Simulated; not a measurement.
# Pr6O, r2SCAN: a self-consistent calculation at fixed positions

Program: an electronic-structure code (development build), plane waves with its own PAW datasets. The system is an isolated atom, molecule or cluster in a periodic box.

## Input

Lengths are in Å, energies in eV and positions fractional. Keys for the starting density, mixing and convergence are left out.

```yaml
crystal:
  lattice:
    - [12.119543, 0.0, 0.0]
    - [0.0, 12.119543, 0.0]
    - [0.0, 0.0, 12.119543]
  atoms:
    - { symbol: Pr, position: [0.29418647, 0.5, 0.5] }
    - { symbol: Pr, position: [0.5, 0.29418647, 0.5] }
    - { symbol: Pr, position: [0.5, 0.5, 0.29418647] }
    - { symbol: O, position: [0.5, 0.5, 0.5] }
    - { symbol: Pr, position: [0.5, 0.5, 0.70581353] }
    - { symbol: Pr, position: [0.5, 0.70581353, 0.5] }
    - { symbol: Pr, position: [0.70581353, 0.5, 0.5] }
kpoints:
  mp_grid: { grid: [1, 1, 1], shift: [0.0, 0.0, 0.0] }
magnetization:
  spin_polarized: false
scf:
  occupations: { method: fermi_dirac }
hamiltonian:
  pseudopotentials: { kind: paw }
  xc: r2scan
basis:
  ecutwfc: 500
```

## Result

- Free energy: -42242.6314 eV per cell, -6034.6616 eV per atom (its zero depends on the PAW datasets)
- Energy extrapolated to zero smearing: -42241.3817 eV per cell
- Valence electrons: 84
- k-points at the start of the run: 1 (the crystal's symmetry wasn't imposed)
- Spin: not polarised

Electrons near each atom are the smooth valence density's integral over a sphere (radii in Å: Pr 1.40, O 0.95). The spheres may overlap, only waves up to 11 Å⁻¹ are summed, and the values aren't ionic charges.

| Atom | Electrons |
|---|---|
| Pr 1 | 10.41 |
| Pr 2 | 10.42 |
| Pr 3 | 10.41 |
| O 4 | 5.67 |
| Pr 5 | 10.41 |
| Pr 6 | 10.42 |
| Pr 7 | 10.41 |

Long-wave Fourier components of the smooth valence density, as its integral over the cell times exp(-iG·r), in electrons:

| h k l | d, Å | Re | Im |
|---|---|---|---|
| 0 0 1 | 12.120 | -61.4 | 0.00 |
| 0 1 0 | 12.120 | -61.4 | 0.00 |
| 1 0 0 | 12.120 | -61.4 | 0.00 |
| 0 1 1 | 8.570 | 41.7 | 0.00 |
| 0 1 -1 | 8.570 | 41.7 | 0.00 |
| 1 0 1 | 8.570 | 41.7 | 0.00 |
| 1 0 -1 | 8.570 | 41.7 | 0.00 |
| 1 1 0 | 8.570 | 41.7 | 0.00 |
| 1 -1 0 | 8.570 | 41.7 | 0.00 |
| 1 1 1 | 6.997 | -24.4 | 0.00 |
| 1 1 -1 | 6.997 | -24.4 | 0.00 |
| 1 -1 1 | 6.997 | -24.3 | 0.00 |
| 1 -1 -1 | 6.997 | -24.4 | 0.00 |
| 0 0 2 | 6.060 | 28.5 | 0.00 |

This state isn't known to be the ground state.
